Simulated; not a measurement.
# Al2P2Mg, a composed functional: a self-consistent calculation at fixed positions

Program: an electronic-structure code (development build), plane waves with its own PAW datasets. The cell is a known structure type with other elements put in, at an estimated volume. It was generated, and needn't be a real material.

## Input

Lengths are in Å, energies in eV and positions fractional. Keys for the starting density, mixing and convergence are left out.

```yaml
crystal:
  lattice:
    - [3.761539, 0.0, 0.0]
    - [-1.88077, 3.257591, 0.0]
    - [0.0, 0.0, 6.479383]
  atoms:
    - { symbol: Al, position: [0.33333, 0.66667, 0.3773] }
    - { symbol: Al, position: [0.66667, 0.33333, 0.6227] }
    - { symbol: P, position: [0.33333, 0.66667, 0.7346] }
    - { symbol: P, position: [0.66667, 0.33333, 0.2654] }
    - { symbol: Mg, position: [0.0, 0.0, 0.0] }
kpoints:
  mp_grid: { grid: [6, 6, 3], shift: [0.0, 0.0, 0.0] }
magnetization:
  spin_polarized: false
scf:
  occupations: { method: fermi_dirac }
  lower_state_search: "off"
hamiltonian:
  pseudopotentials: { kind: paw }
  xc: { exchange: b88, correlation: lda }
basis:
  ecutwfc: 420
```

## Result

- Free energy: -4592.7789 eV per cell, -918.5558 eV per atom (its zero depends on the PAW datasets)
- Energy extrapolated to zero smearing: -4592.7425 eV per cell
- Valence electrons: 26
- k-points at the start of the run: 17
- Spin: not polarised

Electrons near each atom are the smooth valence density's integral over a sphere (radii in Å: Al 1.40, P 1.39, Mg 1.40). The spheres may overlap, only waves up to 11 Å⁻¹ are summed, and the values aren't ionic charges.

| Atom | Electrons |
|---|---|
| Al 1 | 2.78 |
| Al 2 | 2.78 |
| P 3 | 5.08 |
| P 4 | 5.08 |
| Mg 5 | 8.96 |

Long-wave Fourier components of the smooth valence density, as its integral over the cell times exp(-iG·r), in electrons:

| h k l | d, Å | Re | Im |
|---|---|---|---|
| 0 0 1 | 6.479 | 5.16 | 0.00 |
| 0 1 0 | 3.258 | 4.38 | 0.00 |
| 1 0 0 | 3.258 | 4.38 | 0.00 |
| 1 -1 0 | 3.258 | 4.38 | 0.00 |
| 0 0 2 | 3.240 | 3.15 | 0.00 |
| 0 1 1 | 2.910 | 5.01 | 0.00 |
| 0 1 -1 | 2.910 | 10.0 | 0.00 |
| 1 0 1 | 2.910 | 10.0 | 0.00 |
| 1 0 -1 | 2.910 | 5.01 | 0.00 |
| 1 -1 1 | 2.910 | 5.01 | 0.00 |
| 1 -1 -1 | 2.910 | 10.0 | 0.00 |
| 0 1 2 | 2.297 | 7.30 | 0.00 |
| 0 1 -2 | 2.297 | 6.75 | 0.00 |
| 1 0 2 | 2.297 | 6.75 | 0.00 |

This state isn't known to be the ground state.
